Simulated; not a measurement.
# Zn3Ge2S8K2, PBEsol: a self-consistent calculation at fixed positions

Program: an electronic-structure code (development build), plane waves with its own PAW datasets. The cell is a known structure type with other elements put in, at an estimated volume, with no exact symmetry. It was generated, and needn't be a real material.

## Input

Lengths are in Å, energies in eV and positions fractional. Keys for the starting density, mixing and convergence are left out.

```yaml
crystal:
  lattice:
    - [4.38709478, 3.98210796, -0.02700206]
    - [4.46108585, -4.06702029, -0.05333091]
    - [0.80110299, -0.03724611, -9.05064603]
  atoms:
    - { symbol: Zn, position: [0.648707, 0.340699, 0.481521] }
    - { symbol: Zn, position: [0.135265, 0.834353, 0.503693] }
    - { symbol: Zn, position: [0.494564, 0.511944, 0.011963] }
    - { symbol: Ge, position: [0.100926, 0.413358, 0.280992] }
    - { symbol: Ge, position: [0.576656, 0.912788, 0.718903] }
    - { symbol: S, position: [0.212364, 0.265902, 0.450122] }
    - { symbol: S, position: [0.726744, 0.773077, 0.556999] }
    - { symbol: S, position: [0.236761, 0.27857, 0.077729] }
    - { symbol: S, position: [0.726464, 0.763259, 0.925571] }
    - { symbol: S, position: [0.766965, 0.371998, 0.277656] }
    - { symbol: S, position: [0.624694, 0.221574, 0.740395] }
    - { symbol: S, position: [0.096778, 0.754344, 0.248419] }
    - { symbol: S, position: [0.241055, 0.88078, 0.74687] }
    - { symbol: K, position: [0.611672, 0.928191, 0.209352] }
    - { symbol: K, position: [0.057276, 0.338675, 0.777084] }
kpoints:
  mp_grid: { grid: [3, 3, 2], shift: [0.0, 0.5, 0.5] }
magnetization:
  spin_polarized: false
scf:
  occupations: { method: fermi_dirac }
  lower_state_search: "off"
hamiltonian:
  pseudopotentials: { kind: paw }
  xc: pbesol
basis:
  ecutwfc: 420
```

## Result

- Free energy: -28465.1282 eV per cell, -1897.6752 eV per atom (its zero depends on the PAW datasets)
- Energy extrapolated to zero smearing: -28465.1282 eV per cell
- Valence electrons: 130
- k-points at the start of the run: 9
- Spin: not polarised

Electrons near each atom are the smooth valence density's integral over a sphere (radii in Å: Zn 1.40, Ge 1.40, S 1.32, K 1.40). The spheres may overlap, only waves up to 11 Å⁻¹ are summed, and the values aren't ionic charges.

| Atom | Electrons |
|---|---|
| Zn 1 | 11.60 |
| Zn 2 | 11.11 |
| Zn 3 | 11.32 |
| Ge 4 | 14.57 |
| Ge 5 | 14.63 |
| S 6 | 5.79 |
| S 7 | 5.74 |
| S 8 | 5.49 |
| S 9 | 5.44 |
| S 10 | 5.89 |
| S 11 | 5.70 |
| S 12 | 5.50 |
| S 13 | 5.56 |
| K 14 | 7.89 |
| K 15 | 7.92 |

Long-wave Fourier components of the smooth valence density, as its integral over the cell times exp(-iG·r), in electrons:

| h k l | d, Å | Re | Im |
|---|---|---|---|
| 0 0 1 | 9.043 | -14.9 | -1.53 |
| 0 1 0 | 5.995 | -7.26 | -2.01 |
| 1 0 0 | 5.888 | -8.16 | 1.44 |
| 0 1 1 | 5.168 | -18.0 | 21.1 |
| 1 0 1 | 5.076 | -19.8 | -15.4 |
| 0 1 -1 | 4.841 | -0.28 | -18.1 |
| 1 0 -1 | 4.803 | -3.23 | 13.5 |
| 0 0 2 | 4.521 | -9.13 | -0.41 |
| 1 1 0 | 4.403 | -11.1 | 0.28 |
| 1 1 1 | 4.119 | -0.82 | -2.63 |
| 1 -1 0 | 4.024 | -6.62 | 8.08 |
| 1 1 -1 | 3.815 | -14.2 | -1.60 |
| 0 1 2 | 3.740 | -3.39 | -8.06 |
| 1 0 2 | 3.695 | -7.42 | 11.0 |

This state isn't known to be the ground state.
